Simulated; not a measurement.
# SZn, PBE: a self-consistent calculation at fixed positions

Program: an electronic-structure code (development build), plane waves with its own PAW datasets. The cell is a known structure type with other elements put in, at an estimated volume. It was generated, and needn't be a real material.

## Input

Lengths are in Å, energies in eV and positions fractional. Keys for the starting density, mixing and convergence are left out.

```yaml
crystal:
  lattice:
    - [0.0, 2.706546, 2.706546]
    - [2.706546, 0.0, 2.706546]
    - [2.706546, 2.706546, 0.0]
  atoms:
    - { symbol: S, position: [0.0, 0.0, 0.0] }
    - { symbol: Zn, position: [0.25, 0.25, 0.25] }
kpoints:
  mp_grid: { grid: [6, 6, 6], shift: [0.0, 0.0, 0.0] }
magnetization:
  spin_polarized: false
scf:
  occupations: { method: fermi_dirac }
  lower_state_search: "off"
hamiltonian:
  pseudopotentials: { kind: paw }
  xc: pbe
basis:
  ecutwfc: 420
```

## Result

- Free energy: -4222.7289 eV per cell, -2111.3644 eV per atom (its zero depends on the PAW datasets)
- Energy extrapolated to zero smearing: -4222.7289 eV per cell
- Valence electrons: 18
- k-points at the start of the run: 16
- Spin: not polarised

Electrons near each atom are the smooth valence density's integral over a sphere (radii in Å: S 1.32, Zn 1.40). The spheres may overlap, only waves up to 11 Å⁻¹ are summed, and the values aren't ionic charges.

| Atom | Electrons |
|---|---|
| S 1 | 5.46 |
| Zn 2 | 11.44 |

Long-wave Fourier components of the smooth valence density, as its integral over the cell times exp(-iG·r), in electrons:

| h k l | d, Å | Re | Im |
|---|---|---|---|
| 0 0 1 | 3.125 | 2.85 | -8.58 |
| 0 1 0 | 3.125 | 2.85 | -8.58 |
| 1 0 0 | 3.125 | 2.85 | -8.58 |
| 1 1 1 | 3.125 | 2.85 | 8.58 |
| 0 1 1 | 2.707 | -5.77 | 0.00 |
| 1 0 1 | 2.707 | -5.77 | 0.00 |
| 1 1 0 | 2.707 | -5.77 | 0.00 |
| 0 1 -1 | 1.914 | 6.80 | 0.00 |
| 1 0 -1 | 1.914 | 6.80 | 0.00 |
| 1 1 2 | 1.914 | 6.80 | 0.00 |
| 1 2 1 | 1.914 | 6.80 | 0.00 |
| 1 -1 0 | 1.914 | 6.80 | 0.00 |
| 2 1 1 | 1.914 | 6.80 | 0.00 |
| 0 1 2 | 1.632 | 0.12 | 5.29 |

This state isn't known to be the ground state.
